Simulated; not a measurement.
# ZrCl2, PBE: a self-consistent calculation at fixed positions

Program: an electronic-structure code (development build), plane waves with its own PAW datasets. The cell is a known structure type with other elements put in, then strained and with its atoms displaced. It was generated, and needn't be a real material.

## Input

Lengths are in Å, energies in eV and positions fractional. Keys for the starting density, mixing and convergence are left out.

```yaml
crystal:
  lattice:
    - [3.468898, -0.001367, -0.009633]
    - [-1.735633, 2.996639, -0.003375]
    - [-0.015892, -0.015605, 5.841992]
  atoms:
    - { symbol: Zr, position: [0.003387, 0.993521, 0.995662] }
    - { symbol: Cl, position: [0.342339, 0.666177, 0.245951] }
    - { symbol: Cl, position: [0.655212, 0.330355, 0.753057] }
kpoints:
  mp_grid: { grid: [6, 6, 3], shift: [0.5, 0.5, 0.5] }
magnetization:
  spin_polarized: false
scf:
  occupations: { method: fermi_dirac }
  lower_state_search: "off"
hamiltonian:
  pseudopotentials: { kind: paw }
  xc: pbe
basis:
  ecutwfc: 420
```

## Result

- Free energy: -6346.6492 eV per cell, -2115.5497 eV per atom (its zero depends on the PAW datasets)
- Energy extrapolated to zero smearing: -6346.6174 eV per cell
- Valence electrons: 26
- k-points at the start of the run: 54
- Spin: not polarised

Electrons near each atom are the smooth valence density's integral over a sphere (radii in Å: Zr 1.40, Cl 1.28). The spheres may overlap, only waves up to 11 Å⁻¹ are summed, and the values aren't ionic charges.

| Atom | Electrons |
|---|---|
| Zr 1 | 10.44 |
| Cl 2 | 6.42 |
| Cl 3 | 6.45 |

Long-wave Fourier components of the smooth valence density, as its integral over the cell times exp(-iG·r), in electrons:

| h k l | d, Å | Re | Im |
|---|---|---|---|
| 0 0 1 | 5.842 | 9.92 | 0.26 |
| 1 -1 0 | 3.003 | 2.81 | -0.36 |
| 1 0 0 | 3.001 | 2.09 | -0.16 |
| 0 1 0 | 2.996 | 2.51 | 0.21 |
| 0 0 2 | 2.921 | -0.91 | 0.28 |
| 1 0 -1 | 2.678 | 9.93 | -0.23 |
| 1 -1 -1 | 2.673 | -0.13 | -0.43 |
| 0 1 -1 | 2.672 | 0.02 | 0.03 |
| 1 -1 1 | 2.669 | 10.3 | -0.18 |
| 1 0 1 | 2.661 | 0.24 | -0.03 |
| 0 1 1 | 2.660 | 10.0 | 0.42 |
| 1 0 -2 | 2.101 | 5.49 | -0.26 |
| 0 1 -2 | 2.097 | 4.94 | -0.03 |
| 1 -1 -2 | 2.096 | 4.76 | -0.41 |

This state isn't known to be the ground state.
